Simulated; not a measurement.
# Tl8Pd4O12, a composed functional: a self-consistent calculation at fixed positions

Program: an electronic-structure code (development build), plane waves with its own PAW datasets. The cell is a slab in vacuum. It was generated, and needn't be a real material.

## Input

Lengths are in Å, energies in eV and positions fractional. Keys for the starting density, mixing and convergence are left out.

```yaml
crystal:
  lattice:
    - [7.149908, 0.0, 0.0]
    - [-1.171526, -3.764035, 0.0]
    - [0.0, 0.0, 22.469931]
  atoms:
    - { symbol: Tl, position: [0.575742, 0.320951, 0.136902] }
    - { symbol: Tl, position: [0.430153, 0.361731, 0.298995] }
    - { symbol: Tl, position: [0.245058, 0.247931, 0.472353] }
    - { symbol: Tl, position: [0.084917, 0.19313, 0.620841] }
    - { symbol: Tl, position: [0.234772, 0.663817, 0.021313] }
    - { symbol: Tl, position: [0.144844, 0.587805, 0.182551] }
    - { symbol: Tl, position: [0.946482, 0.595192, 0.345981] }
    - { symbol: Tl, position: [0.752102, 0.484888, 0.504577] }
    - { symbol: Pd, position: [0.912864, 0.945326, 0.073388] }
    - { symbol: Pd, position: [0.761534, 0.886974, 0.248411] }
    - { symbol: Pd, position: [0.62857, 0.906467, 0.396286] }
    - { symbol: Pd, position: [0.471595, 0.807913, 0.556646] }
    - { symbol: O, position: [0.952337, 0.459975, 0.078239] }
    - { symbol: O, position: [0.780301, 0.411122, 0.238957] }
    - { symbol: O, position: [0.605753, 0.409803, 0.385571] }
    - { symbol: O, position: [0.436876, 0.356067, 0.567356] }
    - { symbol: O, position: [0.205887, 0.171054, 0.096827] }
    - { symbol: O, position: [0.02605, 0.076486, 0.269342] }
    - { symbol: O, position: [0.894838, 0.022501, 0.423346] }
    - { symbol: O, position: [0.716122, 0.000552, 0.579593] }
    - { symbol: O, position: [0.633231, 0.920657, 0.04634] }
    - { symbol: O, position: [0.479839, 0.762014, 0.222245] }
    - { symbol: O, position: [0.309514, 0.788971, 0.37605] }
    - { symbol: O, position: [0.206734, 0.768596, 0.539366] }
kpoints:
  mp_grid: { grid: [3, 5, 1], shift: [0.0, 0.5, 0.0] }
magnetization:
  spin_polarized: false
scf:
  occupations: { method: fermi_dirac }
  lower_state_search: "off"
hamiltonian:
  pseudopotentials: { kind: paw }
  xc: { exchange: r2scan, correlation: pbe }
basis:
  ecutwfc: 500
```

## Result

- Free energy: -126393.0488 eV per cell, -5266.3770 eV per atom (its zero depends on the PAW datasets)
- Energy extrapolated to zero smearing: -126392.8282 eV per cell
- Valence electrons: 248
- k-points at the start of the run: 8
- Spin: not polarised

Electrons near each atom are the smooth valence density's integral over a sphere (radii in Å: Tl 1.40, Pd 1.40, O 0.95). The spheres may overlap, only waves up to 11 Å⁻¹ are summed, and the values aren't ionic charges.

| Atom | Electrons |
|---|---|
| Tl 1 | 11.06 |
| Tl 2 | 11.09 |
| Tl 3 | 11.14 |
| Tl 4 | 11.11 |
| Tl 5 | 11.16 |
| Tl 6 | 11.09 |
| Tl 7 | 11.03 |
| Tl 8 | 11.18 |
| Pd 9 | 17.44 |
| Pd 10 | 17.87 |
| Pd 11 | 17.65 |
| Pd 12 | 18.52 |
| O 13 | 5.65 |
| O 14 | 5.65 |
| O 15 | 5.68 |
| O 16 | 5.76 |
| O 17 | 5.53 |
| O 18 | 5.59 |
| O 19 | 5.57 |
| O 20 | 5.68 |
| O 21 | 5.42 |
| O 22 | 5.57 |
| O 23 | 5.45 |
| O 24 | 5.63 |

Long-wave Fourier components of the smooth valence density, as its integral over the cell times exp(-iG·r), in electrons:

| h k l | d, Å | Re | Im |
|---|---|---|---|
| 0 0 1 | 22.470 | -48.2 | -99.1 |
| 0 0 2 | 11.235 | 32.6 | -34.3 |
| 0 0 3 | 7.490 | -1.99 | 1.15 |
| 1 0 0 | 6.827 | -6.51 | 16.1 |
| 1 0 1 | 6.532 | 54.2 | -5.99 |
| 1 0 -1 | 6.532 | 4.25 | -3.84 |
| 1 0 2 | 5.834 | -19.3 | -26.2 |
| 1 0 -2 | 5.834 | 7.19 | -3.17 |
| 0 0 4 | 5.617 | -0.75 | -45.9 |
| 1 0 3 | 5.045 | 19.4 | -15.5 |
| 1 0 -3 | 5.045 | 7.75 | 17.9 |
| 0 0 5 | 4.494 | 13.6 | -11.2 |
| 1 0 4 | 4.338 | -1.41 | 0.47 |
| 1 0 -4 | 4.338 | -1.36 | -1.25 |

This state isn't known to be the ground state.
